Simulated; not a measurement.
# Th2S2O2, a composed functional: a self-consistent calculation at fixed positions

Program: an electronic-structure code (development build), plane waves with its own PAW datasets. The cell is a known structure type with other elements put in, at an estimated volume. It was generated, and needn't be a real material.

## Input

Lengths are in Å, energies in eV and positions fractional. Keys for the starting density, mixing and convergence are left out.

```yaml
crystal:
  lattice:
    - [3.863852, 0.0, 0.0]
    - [0.0, 3.863852, 0.0]
    - [0.0, 0.0, 6.751162]
  atoms:
    - { symbol: Th, position: [0.25, 0.25, 0.18955] }
    - { symbol: Th, position: [0.75, 0.75, 0.81045] }
    - { symbol: S, position: [0.25, 0.25, 0.6367] }
    - { symbol: S, position: [0.75, 0.75, 0.3633] }
    - { symbol: O, position: [0.75, 0.25, 0.0] }
    - { symbol: O, position: [0.25, 0.75, 0.0] }
kpoints:
  mp_grid: { grid: [3, 3, 2], shift: [0, 0, 0] }
magnetization:
  spin_polarized: false
scf:
  occupations: { method: fermi_dirac, width: 0.1328 }
hamiltonian:
  pseudopotentials: { kind: paw }
  xc:
    exchange: pbe
    correlation: pbe
    exx: [{ coeff: 0.189, omega: 0.94 }, { coeff: 0.075 }]
basis:
  ecutwfc: 420
```

## Result

The hybrid ran on the mesh above. Its free energy and density were then corrected to a 5×5×3 mesh, by adding the change that a PBE run showed between the two meshes.

- Free energy: -29420.7051 eV per cell, -4903.4508 eV per atom (its zero depends on the PAW datasets)
- Valence electrons: 48
- k-points at the start of the run: 6
- Spin: not polarised

Electrons near each atom are the smooth valence density's integral over a sphere (radii in Å: Th 1.40, S 1.32, O 0.95). The spheres may overlap, only waves up to 11 Å⁻¹ are summed, and the values aren't ionic charges.

| Atom | Electrons |
|---|---|
| Th 1 | 8.63 |
| Th 2 | 8.63 |
| S 3 | 5.46 |
| S 4 | 5.46 |
| O 5 | 5.86 |
| O 6 | 5.86 |

Long-wave Fourier components of the smooth valence density, as its integral over the cell times exp(-iG·r), in electrons:

| h k l | d, Å | Re | Im |
|---|---|---|---|
| 0 0 1 | 6.751 | 11.5 | 0.00 |
| 0 0 2 | 3.376 | 1.75 | 0.00 |
| 0 1 1 | 3.353 | -3.85 | 0.00 |
| 0 1 -1 | 3.353 | 3.85 | 0.00 |
| 1 0 1 | 3.353 | -3.85 | 0.00 |
| 1 0 -1 | 3.353 | 3.85 | 0.00 |
| 1 1 0 | 2.732 | -2.25 | 0.00 |
| 1 -1 0 | 2.732 | 2.25 | 0.00 |
| 0 1 2 | 2.542 | -7.37 | 0.00 |
| 0 1 -2 | 2.542 | 7.37 | 0.00 |
| 1 0 2 | 2.542 | -7.37 | 0.00 |
| 1 0 -2 | 2.542 | 7.37 | 0.00 |
| 1 1 1 | 2.533 | 8.54 | 0.00 |
| 1 1 -1 | 2.533 | 8.54 | 0.00 |

This state isn't known to be the ground state.
